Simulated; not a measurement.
# Au2Ba2Sb2, ωPBEh: a self-consistent calculation at fixed positions

Program: an electronic-structure code (development build), plane waves with its own PAW datasets. The cell matches entry 1510593 of the Crystallography Open Database, at 0.990 times its volume per atom.

## Input

Lengths are in Å, energies in eV and positions fractional. Keys for the starting density, mixing and convergence are left out.

```yaml
crystal:
  lattice:
    - [4.729689, 0.0, 0.0]
    - [-2.364844, 4.096034, 0.0]
    - [0.0, 0.0, 9.266044]
  atoms:
    - { symbol: Au, position: [0.0, 0.0, 0.0] }
    - { symbol: Au, position: [0.0, 0.0, 0.5] }
    - { symbol: Ba, position: [0.3333, 0.6667, 0.25] }
    - { symbol: Ba, position: [0.6666, 0.3333, 0.75] }
    - { symbol: Sb, position: [0.3333, 0.6667, 0.75] }
    - { symbol: Sb, position: [0.6666, 0.3333, 0.25] }
kpoints:
  mp_grid: { grid: [3, 3, 1], shift: [0, 0, 0] }
magnetization:
  spin_polarized: false
scf:
  occupations: { method: fermi_dirac, width: 0.0655 }
hamiltonian:
  pseudopotentials: { kind: paw }
  xc: wpbeh
basis:
  ecutwfc: 420
```

## Result

The hybrid ran on the mesh above. Its free energy and density were then corrected to a 5×5×2 mesh, by adding the change that a PBE run showed between the two meshes.

- Free energy: -51148.1631 eV per cell, -8524.6938 eV per atom (its zero depends on the PAW datasets)
- Valence electrons: 88
- k-points at the start of the run: 4
- Spin: not polarised

Electrons near each atom are the smooth valence density's integral over a sphere (radii in Å: Au 1.40, Ba 1.40, Sb 1.40). The spheres may overlap, only waves up to 11 Å⁻¹ are summed, and the values aren't ionic charges.

| Atom | Electrons |
|---|---|
| Au 1 | 17.69 |
| Au 2 | 17.69 |
| Ba 3 | 7.67 |
| Ba 4 | 7.67 |
| Sb 5 | 13.33 |
| Sb 6 | 13.33 |

Long-wave Fourier components of the smooth valence density, as its integral over the cell times exp(-iG·r), in electrons:

| h k l | d, Å | Re | Im |
|---|---|---|---|
| 0 0 2 | 4.633 | -4.97 | 0.00 |
| 0 1 0 | 4.096 | 12.9 | 0.00 |
| 1 0 0 | 4.096 | 12.9 | -0.01 |
| 1 -1 0 | 4.096 | 12.9 | -0.01 |
| 0 1 1 | 3.746 | -9.84 | 0.00 |
| 0 1 -1 | 3.746 | 9.84 | 0.00 |
| 1 0 1 | 3.746 | 9.83 | 0.00 |
| 1 0 -1 | 3.746 | -9.83 | 0.00 |
| 1 -1 1 | 3.746 | -9.83 | 0.00 |
| 1 -1 -1 | 3.746 | 9.83 | 0.00 |
| 0 1 2 | 3.069 | 36.6 | 0.00 |
| 0 1 -2 | 3.069 | 36.6 | 0.00 |
| 1 0 2 | 3.069 | 36.6 | 0.00 |
| 1 0 -2 | 3.069 | 36.6 | 0.00 |

This state isn't known to be the ground state.
